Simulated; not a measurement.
# NbNi3, a composed functional: a self-consistent calculation at fixed positions

Program: an electronic-structure code (development build), plane waves with its own PAW datasets. The cell matches entry 1521755 of the Crystallography Open Database, at 1.048 times its volume per atom.

## Input

Lengths are in Å, energies in eV and positions fractional. Keys for the starting density, mixing and convergence are left out.

```yaml
crystal:
  lattice:
    - [0.0, 3.676989, 0.0]
    - [3.676989, 0.0, 0.0]
    - [1.838495, 1.838495, -3.763327]
  atoms:
    - { symbol: Nb, position: [0.0, 0.0, 0.0] }
    - { symbol: Ni, position: [0.5, 0.5, 0.0] }
    - { symbol: Ni, position: [0.75, 0.25, 0.5] }
    - { symbol: Ni, position: [0.25, 0.75, 0.5] }
kpoints:
  mp_grid: { grid: [3, 3, 3], shift: [0, 0, 0] }
magnetization:
  spin_polarized: false
scf:
  occupations: { method: fermi_dirac }
hamiltonian:
  pseudopotentials: { kind: paw }
  xc: { preset: r2scan0, exx: 0.126 }
basis:
  ecutwfc: 500
```

## Result

The hybrid ran on the mesh above. Its free energy and density were then corrected to a 5×5×5 mesh, by adding the change that an r2SCAN run showed between the two meshes.

- Free energy: -22094.9490 eV per cell, -5523.7372 eV per atom (its zero depends on the PAW datasets)
- Valence electrons: 67
- k-points at the start of the run: 6
- Spin: not polarised

Electrons near each atom are the smooth valence density's integral over a sphere (radii in Å: Nb 1.40, Ni 1.38). The spheres may overlap, only waves up to 11 Å⁻¹ are summed, and the values aren't ionic charges.

| Atom | Electrons |
|---|---|
| Nb 1 | 11.34 |
| Ni 2 | 17.91 |
| Ni 3 | 17.94 |
| Ni 4 | 17.94 |

Long-wave Fourier components of the smooth valence density, as the integral over the cell of the density times exp(-iG·r), in electrons:

| h k l | d, Å | Re | Im |
|---|---|---|---|
| 0 0 1 | 3.763 | -6.67 | 0.00 |
| 0 1 0 | 3.304 | -6.88 | 0.00 |
| 1 0 0 | 3.304 | -6.88 | 0.00 |
| 0 1 1 | 3.304 | -6.88 | 0.00 |
| 1 0 1 | 3.304 | -6.88 | 0.00 |
| 1 1 1 | 2.600 | -7.07 | 0.00 |
| 1 -1 0 | 2.600 | -7.07 | 0.00 |
| 1 1 0 | 2.139 | 37.3 | 0.00 |
| 1 -1 1 | 2.139 | 37.3 | 0.00 |
| 1 -1 -1 | 2.139 | 37.3 | 0.00 |
| 1 1 2 | 2.139 | 37.3 | 0.00 |
| 0 1 2 | 2.072 | -6.88 | 0.00 |
| 0 1 -1 | 2.072 | -6.88 | 0.00 |
| 1 0 2 | 2.072 | -6.88 | 0.00 |

This state isn't known to be the ground state. Spin polarisation was switched off, and a magnetic state may lie much lower.
